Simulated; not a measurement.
# I4Ti2, RPBE +U with spin-orbit coupling: a self-consistent calculation at fixed positions

Program: an electronic-structure code (development build), plane waves with its own PAW datasets. The cell is a known structure type with other elements put in, at an estimated volume. It was generated, and needn't be a real material.

## Input

Lengths are in Å, energies in eV and positions fractional. Keys for the starting density, mixing and convergence are left out.

```yaml
crystal:
  lattice:
    - [0.0, 0.0, 6.175289]
    - [6.165056, 0.0, 0.0]
    - [3.082528, 5.789525, -3.087644]
  atoms:
    - { symbol: I, position: [0.11811, 0.1032, 0.23622] }
    - { symbol: I, position: [0.88189, 0.8968, 0.76378] }
    - { symbol: I, position: [0.38189, 0.33942, 0.76378] }
    - { symbol: I, position: [0.61811, 0.66058, 0.23622] }
    - { symbol: Ti, position: [0.25, 0.0, 0.0], spin: 1, spin_axis: [0.0, 0.0, 1.0] }
    - { symbol: Ti, position: [0.75, 0.0, 0.0], spin: 1, spin_axis: [0.0, 0.0, 1.0] }
kpoints:
  mp_grid: { grid: [4, 4, 3], shift: [0.5, 0.0, 0.0] }
magnetization:
  noncollinear: true
  spin_orbit: true
scf:
  occupations: { method: fermi_dirac }
hamiltonian:
  pseudopotentials: { kind: paw_fr }
  xc: rpbe
  hubbard:
    projectors: all-electron-ortho-atomic
    sites: [{ species: Ti, l: d, u_eff: 2.92 }]
basis:
  ecutwfc: 420
```

## Result

- Free energy: -35105.0238 eV per cell, -5850.8373 eV per atom (its zero depends on the PAW datasets)
- Energy extrapolated to zero smearing: -35105.0207 eV per cell
- Valence electrons: 92
- k-points at the start of the run: 24
- Spin: spinor wavefunctions
- Total spin moment of the cell: about (0.0, 0.0, 4.0) μB

Electrons near each atom are the smooth valence density's integral over a sphere (radii in Å: I 1.40, Ti 1.40). The spheres may overlap, only waves up to 11 Å⁻¹ are summed, and the values aren't ionic charges. The spin moments are the program's own, under a smooth weight round each atom that overlaps its neighbours', so an atom can show some of a neighbour's spin and they needn't add up to the total.

| Atom | Electrons | Spin moment (x, y, z), μB |
|---|---|---|
| I 1 | 15.34 | 0.00, 0.00, 0.03 |
| I 2 | 15.34 | 0.00, 0.00, 0.03 |
| I 3 | 15.34 | 0.00, 0.00, 0.03 |
| I 4 | 15.34 | 0.00, 0.00, 0.03 |
| Ti 5 | 11.41 | 0.01, 0.00, 1.42 |
| Ti 6 | 11.41 | 0.01, 0.00, 1.42 |

Eigenvalues of the Hubbard occupation matrices (spin and orbital together):

- Ti 5 3d: 0.06 0.08 0.10 0.15 0.17 0.18 0.20 0.46 0.71 0.97
- Ti 6 3d: 0.06 0.08 0.10 0.15 0.17 0.18 0.20 0.46 0.71 0.97

Long-wave Fourier components of the smooth valence density, as its integral over the cell times exp(-iG·r), in electrons:

| h k l | d, Å | Re | Im |
|---|---|---|---|
| 0 0 1 | 5.790 | 25.5 | 0.00 |
| 0 1 0 | 5.442 | 27.6 | 0.00 |
| 0 1 1 | 5.442 | 27.6 | 0.00 |
| 1 1 1 | 3.484 | -44.8 | 0.00 |
| 1 1 -1 | 3.484 | 44.8 | 0.00 |
| 1 -1 0 | 3.484 | 44.8 | 0.00 |
| 1 -1 -2 | 3.484 | -44.8 | 0.00 |
| 0 1 2 | 3.271 | 10.8 | 0.00 |
| 0 1 -1 | 3.271 | 10.8 | 0.00 |
| 2 0 -1 | 3.088 | 26.4 | 0.00 |
| 0 2 1 | 3.083 | -23.6 | 0.00 |
| 0 0 2 | 2.895 | -24.2 | 0.00 |
| 2 0 0 | 2.724 | -10.5 | 0.00 |
| 2 0 -2 | 2.724 | -10.5 | 0.00 |

This state isn't known to be the ground state.
